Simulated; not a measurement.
# InCd, a composed functional: a self-consistent calculation at fixed positions

Program: an electronic-structure code (development build), plane waves with its own PAW datasets. The cell is a known structure type with other elements put in, then strained and with its atoms displaced. It was generated, and needn't be a real material.

## Input

Lengths are in Å, energies in eV and positions fractional. Keys for the starting density, mixing and convergence are left out.

```yaml
crystal:
  lattice:
    - [1.794646, 3.168751, -0.0021]
    - [-1.840842, 3.195423, -0.004268]
    - [0.018028, -2.125851, 4.428481]
  atoms:
    - { symbol: In, position: [0.486116, 0.473773, 0.503751] }
    - { symbol: Cd, position: [0.016178, 0.955836, 0.012452] }
kpoints:
  mp_grid: { grid: [4, 4, 2], shift: [0, 0, 0] }
magnetization:
  spin_polarized: false
scf:
  occupations: { method: fermi_dirac, width: 0.0325 }
hamiltonian:
  pseudopotentials: { kind: paw }
  xc:
    exchange: pbe
    correlation: pbe
    exx: { coeff: 0.172, omega: 0.24 }
basis:
  ecutwfc: 420
```

## Result

The hybrid ran on the mesh above. Its free energy and density were then corrected to a 6×6×4 mesh, by adding the change that a PBE run showed between the two meshes.

- Free energy: -13857.3598 eV per cell, -6928.6799 eV per atom (its zero depends on the PAW datasets)
- Valence electrons: 33
- k-points at the start of the run: 20
- Spin: not polarised

Electrons near each atom are the smooth valence density's integral over a sphere (radii in Å: In 1.40, Cd 1.40). The spheres may overlap, only waves up to 11 Å⁻¹ are summed, and the values aren't ionic charges.

| Atom | Electrons |
|---|---|
| In 1 | 11.39 |
| Cd 2 | 18.70 |

Long-wave Fourier components of the smooth valence density, as its integral over the cell times exp(-iG·r), in electrons:

| h k l | d, Å | Re | Im |
|---|---|---|---|
| 0 0 1 | 4.426 | 6.51 | -1.05 |
| 1 1 -1 | 3.096 | 5.84 | 1.35 |
| 0 1 0 | 3.088 | 5.56 | 2.50 |
| 1 0 0 | 3.053 | 5.90 | -2.06 |
| 0 1 -1 | 2.868 | 19.3 | 5.90 |
| 1 1 0 | 2.867 | 19.8 | 4.08 |
| 1 0 -1 | 2.836 | 20.0 | 0.49 |
| 1 1 -2 | 2.299 | 15.6 | 5.19 |
| 0 1 1 | 2.293 | 16.2 | 2.92 |
| 1 0 1 | 2.280 | 16.1 | -1.56 |
| 0 0 2 | 2.213 | 15.6 | -1.87 |
| 0 1 -2 | 2.039 | 3.82 | 2.95 |
| 1 1 1 | 2.037 | 4.66 | -0.19 |
| 1 0 -2 | 2.027 | 4.59 | -0.12 |

This state isn't known to be the ground state.
